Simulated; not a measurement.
# BaMg2Li2B2, r2SCAN: a self-consistent calculation at fixed positions

Program: an electronic-structure code (development build), plane waves with its own PAW datasets. The cell is a known structure type with other elements put in, then strained and with its atoms displaced. It was generated, and needn't be a real material.

## Input

Lengths are in Å, energies in eV and positions fractional. Keys for the starting density, mixing and convergence are left out.

```yaml
crystal:
  lattice:
    - [2.09776, 3.689613, 0.017404]
    - [-2.122786, 3.704062, -0.007364]
    - [-2.067461, 1.250496, 8.150992]
  atoms:
    - { symbol: Ba, position: [0.991873, 0.047545, 0.016525] }
    - { symbol: Mg, position: [0.90499, 0.237626, 0.606425] }
    - { symbol: Mg, position: [0.150941, 0.683069, 0.435171] }
    - { symbol: Li, position: [0.414611, 0.204698, 0.288951] }
    - { symbol: Li, position: [0.527895, 0.863823, 0.694274] }
    - { symbol: B, position: [0.754113, 0.454601, 0.269485] }
    - { symbol: B, position: [0.278389, 0.456016, 0.717204] }
kpoints:
  mp_grid: { grid: [5, 5, 3], shift: [0.0, 0.0, 0.0] }
magnetization:
  spin_polarized: false
scf:
  occupations: { method: cold, width: 0.0127 }
  lower_state_search: "off"
hamiltonian:
  pseudopotentials: { kind: paw }
  xc: r2scan
basis:
  ecutwfc: 500
```

## Result

- Free energy: -10537.5298 eV per cell, -1505.3614 eV per atom (its zero depends on the PAW datasets)
- Energy extrapolated to zero smearing: -10537.5297 eV per cell
- Valence electrons: 42
- k-points at the start of the run: 38
- Spin: not polarised

Electrons near each atom are the smooth valence density's integral over a sphere (radii in Å: Ba 1.40, Mg 1.40, Li 1.40, B 1.15). The spheres may overlap, only waves up to 11 Å⁻¹ are summed, and the values aren't ionic charges.

| Atom | Electrons |
|---|---|
| Ba 1 | 7.39 |
| Mg 2 | 9.09 |
| Mg 3 | 9.09 |
| Li 4 | 2.96 |
| Li 5 | 2.98 |
| B 6 | 2.36 |
| B 7 | 2.45 |

Long-wave Fourier components of the smooth valence density, as its integral over the cell times exp(-iG·r), in electrons:

| h k l | d, Å | Re | Im |
|---|---|---|---|
| 0 0 1 | 8.161 | -10.1 | 1.12 |
| 0 0 2 | 4.081 | 4.85 | -3.81 |
| 1 1 0 | 3.654 | 10.4 | -0.30 |
| 0 1 1 | 3.631 | 10.8 | 0.25 |
| 1 0 0 | 3.620 | 11.3 | -2.41 |
| 1 1 1 | 3.542 | 3.22 | -2.27 |
| 0 1 0 | 3.529 | 0.19 | -3.38 |
| 1 0 -1 | 3.491 | -0.56 | 1.72 |
| 1 1 -1 | 3.161 | -7.79 | -2.65 |
| 1 0 1 | 3.154 | -6.86 | 3.85 |
| 0 1 2 | 3.139 | -7.37 | -0.53 |
| 1 1 2 | 2.954 | -1.81 | -0.07 |
| 0 1 -1 | 2.952 | 1.45 | -3.10 |
| 1 0 -2 | 2.913 | 2.42 | 0.50 |

This state isn't known to be the ground state.
